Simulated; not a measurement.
# Se6Al4, PBE: a self-consistent calculation at fixed positions

Program: an electronic-structure code (development build), plane waves with its own PAW datasets. The cell is strained, with displaced atoms. It was generated, and needn't be a real material.

## Input

Lengths are in Å, energies in eV and positions fractional. Keys for the starting density, mixing and convergence are left out.

```yaml
crystal:
  lattice:
    - [-0.012896, 6.696374, 0.01562]
    - [5.756139, -3.359378, -0.004074]
    - [3.718541, -0.021793, -6.256024]
  atoms:
    - { symbol: Se, position: [0.735818, 0.322816, 0.002569] }
    - { symbol: Se, position: [0.581374, 0.309457, 0.491044] }
    - { symbol: Se, position: [0.02079, 0.948635, 0.014848] }
    - { symbol: Se, position: [0.914064, 0.012101, 0.514906] }
    - { symbol: Se, position: [0.424705, 0.643589, 0.995447] }
    - { symbol: Se, position: [0.240628, 0.662376, 0.514987] }
    - { symbol: Al, position: [0.459445, 0.064613, 0.883303] }
    - { symbol: Al, position: [0.624919, 0.113107, 0.371358] }
    - { symbol: Al, position: [0.121372, 0.431845, 0.876801] }
    - { symbol: Al, position: [0.284854, 0.379237, 0.380023] }
kpoints:
  mp_grid: { grid: [3, 4, 3], shift: [0.0, 0.0, 0.0] }
magnetization:
  spin_polarized: false
scf:
  occupations: { method: fermi_dirac, width: 0.0994 }
  lower_state_search: "off"
hamiltonian:
  pseudopotentials: { kind: paw }
  xc: pbe
total_charge: -1
basis:
  ecutwfc: 420
```

## Result

- Free energy: -34961.4917 eV per cell, -3496.1492 eV per atom (its zero depends on the PAW datasets)
- Energy extrapolated to zero smearing: -34961.4318 eV per cell
- Valence electrons: 109
- k-points at the start of the run: 19
- Spin: not polarised

Electrons near each atom are the smooth valence density's integral over a sphere (radii in Å: Se 1.40, Al 1.40). The spheres may overlap, only waves up to 11 Å⁻¹ are summed, and the values aren't ionic charges.

| Atom | Electrons |
|---|---|
| Se 1 | 15.36 |
| Se 2 | 15.51 |
| Se 3 | 14.96 |
| Se 4 | 15.22 |
| Se 5 | 15.31 |
| Se 6 | 15.23 |
| Al 7 | 2.26 |
| Al 8 | 2.89 |
| Al 9 | 2.51 |
| Al 10 | 2.45 |

Long-wave Fourier components of the smooth valence density, as its integral over the cell times exp(-iG·r), in electrons:

| h k l | d, Å | Re | Im |
|---|---|---|---|
| 0 0 1 | 6.258 | 0.14 | 0.64 |
| 1 -1 0 | 5.547 | -1.61 | 2.84 |
| 1 0 0 | 5.542 | -0.95 | 3.70 |
| 0 1 1 | 5.468 | -5.62 | 5.06 |
| 0 1 0 | 4.944 | 0.29 | -2.61 |
| 1 -1 -1 | 4.920 | 7.79 | 0.91 |
| 1 0 1 | 4.890 | 2.21 | 5.74 |
| 1 0 -1 | 3.667 | -1.59 | 3.82 |
| 1 -1 1 | 3.658 | 1.99 | -1.98 |
| 0 1 2 | 3.603 | 4.38 | -3.55 |
| 2 -1 0 | 3.348 | 38.1 | 3.59 |
| 1 -2 -1 | 3.332 | -2.92 | -41.0 |
| 1 1 1 | 3.321 | 3.55 | -26.9 |
| 0 1 -1 | 3.171 | -0.76 | 4.75 |

This state isn't known to be the ground state.
